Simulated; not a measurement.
# PbSe, Hartree-Fock: a self-consistent calculation at fixed positions

Program: an electronic-structure code (development build), plane waves with its own PAW datasets. The cell is a known structure type with other elements put in, at an estimated volume. It was generated, and needn't be a real material.

## Input

Lengths are in Å, energies in eV and positions fractional. Keys for the starting density, mixing and convergence are left out.

```yaml
crystal:
  lattice:
    - [0.0, 3.031678, 3.031678]
    - [3.031678, 0.0, 3.031678]
    - [3.031678, 3.031678, 0.0]
  atoms:
    - { symbol: Pb, position: [0.0, 0.0, 0.0] }
    - { symbol: Se, position: [0.5, 0.5, 0.5] }
kpoints:
  mp_grid: { grid: [3, 3, 3], shift: [0, 0, 0] }
magnetization:
  spin_polarized: false
scf:
  occupations: { method: fermi_dirac }
hamiltonian:
  pseudopotentials: { kind: paw }
  xc: hf
basis:
  ecutwfc: 420
```

## Result

The hybrid ran on the mesh above. Its free energy and density were then corrected to a 5×5×5 mesh, by adding the change that a PBE run showed between the two meshes.

- Free energy: -17202.2095 eV per cell, -8601.1047 eV per atom (its zero depends on the PAW datasets)
- Valence electrons: 30
- k-points at the start of the run: 4
- Spin: not polarised

Electrons near each atom are the smooth valence density's integral over a sphere (radii in Å: Pb 1.40, Se 1.40). The spheres may overlap, only waves up to 11 Å⁻¹ are summed, and the values aren't ionic charges.

| Atom | Electrons |
|---|---|
| Pb 1 | 11.78 |
| Se 2 | 15.12 |

Long-wave Fourier components of the smooth valence density, as its integral over the cell times exp(-iG·r), in electrons:

| h k l | d, Å | Re | Im |
|---|---|---|---|
| 0 0 1 | 3.501 | -3.47 | 0.00 |
| 0 1 0 | 3.501 | -3.47 | 0.00 |
| 1 0 0 | 3.501 | -3.47 | 0.00 |
| 1 1 1 | 3.501 | -3.47 | 0.00 |
| 0 1 1 | 3.032 | 18.6 | 0.00 |
| 1 0 1 | 3.032 | 18.6 | 0.00 |
| 1 1 0 | 3.032 | 18.6 | 0.00 |
| 0 1 -1 | 2.144 | 13.1 | 0.00 |
| 1 0 -1 | 2.144 | 13.1 | 0.00 |
| 1 1 2 | 2.144 | 13.1 | 0.00 |
| 1 -1 0 | 2.144 | 13.1 | 0.00 |
| 1 2 1 | 2.144 | 13.1 | 0.00 |
| 2 1 1 | 2.144 | 13.1 | 0.00 |
| 0 1 2 | 1.828 | -3.30 | 0.00 |

This state isn't known to be the ground state.
